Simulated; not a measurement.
# Rh2Lu4Co2O10, PBE +U: a self-consistent calculation at fixed positions

Program: an electronic-structure code (development build), plane waves with its own PAW datasets. The cell is a known structure type with other elements put in, at an estimated volume. It was generated, and needn't be a real material.

## Input

Lengths are in Å, energies in eV and positions fractional. Keys for the starting density, mixing and convergence are left out.

```yaml
crystal:
  lattice:
    - [0.0, 5.46375593, 0.0]
    - [7.07163538, 0.0, 0.0]
    - [1.76790885, 2.73187847, -5.40741404]
  atoms:
    - { symbol: Rh, position: [0.0, 0.0, 0.0], spin: 1.0 }
    - { symbol: Rh, position: [0.0, 0.5, 0.0], spin: 1.0 }
    - { symbol: Lu, position: [0.7038, 0.1019, 0.5924] }
    - { symbol: Lu, position: [0.7038, 0.6019, 0.5924] }
    - { symbol: Lu, position: [0.2962, 0.3981, 0.4076] }
    - { symbol: Lu, position: [0.2962, 0.8981, 0.4076] }
    - { symbol: Co, position: [0.5, 0.25, 0.0], spin: 3.0 }
    - { symbol: Co, position: [0.5, 0.75, 0.0], spin: 3.0 }
    - { symbol: O, position: [0.5, 0.0, 0.0] }
    - { symbol: O, position: [0.5, 0.5, 0.0] }
    - { symbol: O, position: [0.107, 0.174, 0.304] }
    - { symbol: O, position: [0.107, 0.674, 0.304] }
    - { symbol: O, position: [0.589, 0.174, 0.304] }
    - { symbol: O, position: [0.589, 0.674, 0.304] }
    - { symbol: O, position: [0.893, 0.326, 0.696] }
    - { symbol: O, position: [0.893, 0.826, 0.696] }
    - { symbol: O, position: [0.411, 0.326, 0.696] }
    - { symbol: O, position: [0.411, 0.826, 0.696] }
kpoints:
  mp_grid: { grid: [4, 3, 4], shift: [0.0, 0.5, 0.0] }
magnetization:
  spin_polarized: true
scf:
  occupations: { method: gaussian, width: 0.0139 }
hamiltonian:
  pseudopotentials: { kind: paw }
  xc: pbe
  hubbard:
    projectors: atomic
    sites:
      - { species: Co, l: d, u_eff: 3.9 }
      - { species: Rh, l: d, u_eff: 2.04 }
basis:
  ecutwfc: 420
```

## Result

- Free energy: -87663.5712 eV per cell, -4870.1984 eV per atom (its zero depends on the PAW datasets)
- Energy extrapolated to zero smearing: -87663.5710 eV per cell
- Valence electrons: 228
- k-points at the start of the run: 26 (the crystal's symmetry wasn't imposed)
- Spin: collinear

Electrons near each atom are the smooth valence density's integral over a sphere (radii in Å: Rh 1.40, Lu 1.40, Co 1.39, O 0.95). The spheres may overlap, only waves up to 11 Å⁻¹ are summed, and the values aren't ionic charges. The spin moments are the program's own, from other spheres that don't overlap.

| Atom | Electrons | Spin moment, μB |
|---|---|---|
| Rh 1 | 15.56 | 1.88 |
| Rh 2 | 15.56 | 1.88 |
| Lu 3 | 23.39 | 0.01 |
| Lu 4 | 23.39 | 0.01 |
| Lu 5 | 23.39 | 0.01 |
| Lu 6 | 23.39 | 0.01 |
| Co 7 | 17.68 | 1.96 |
| Co 8 | 17.68 | 1.96 |
| O 9 | 5.90 | 0.03 |
| O 10 | 5.90 | 0.03 |
| O 11 | 5.73 | 0.10 |
| O 12 | 5.73 | 0.10 |
| O 13 | 5.73 | 0.09 |
| O 14 | 5.73 | 0.09 |
| O 15 | 5.73 | 0.10 |
| O 16 | 5.73 | 0.10 |
| O 17 | 5.73 | 0.09 |
| O 18 | 5.73 | 0.09 |

Long-wave Fourier components of the smooth valence density, as its integral over the cell times exp(-iG·r), in electrons:

| h k l | d, Å | Re | Im |
|---|---|---|---|
| 0 0 1 | 5.407 | -17.3 | 0.00 |
| 1 0 1 | 4.877 | -38.1 | 0.00 |
| 1 0 0 | 4.877 | -38.1 | 0.00 |
| 0 2 1 | 3.361 | 5.25 | 0.00 |
| 0 2 0 | 3.361 | 5.24 | 0.00 |
| 1 0 2 | 3.009 | 42.5 | 0.00 |
| 1 0 -1 | 3.009 | 42.5 | 0.00 |
| 1 2 1 | 2.969 | -29.7 | 0.00 |
| 1 -2 0 | 2.969 | -29.7 | 0.00 |
| 2 0 1 | 2.732 | 83.2 | 0.00 |
| 0 0 2 | 2.704 | 50.8 | 0.00 |
| 1 2 2 | 2.602 | 85.8 | 0.00 |
| 1 -2 1 | 2.602 | 85.9 | 0.00 |
| 1 -2 -1 | 2.602 | 85.9 | 0.00 |

This state isn't known to be the ground state.
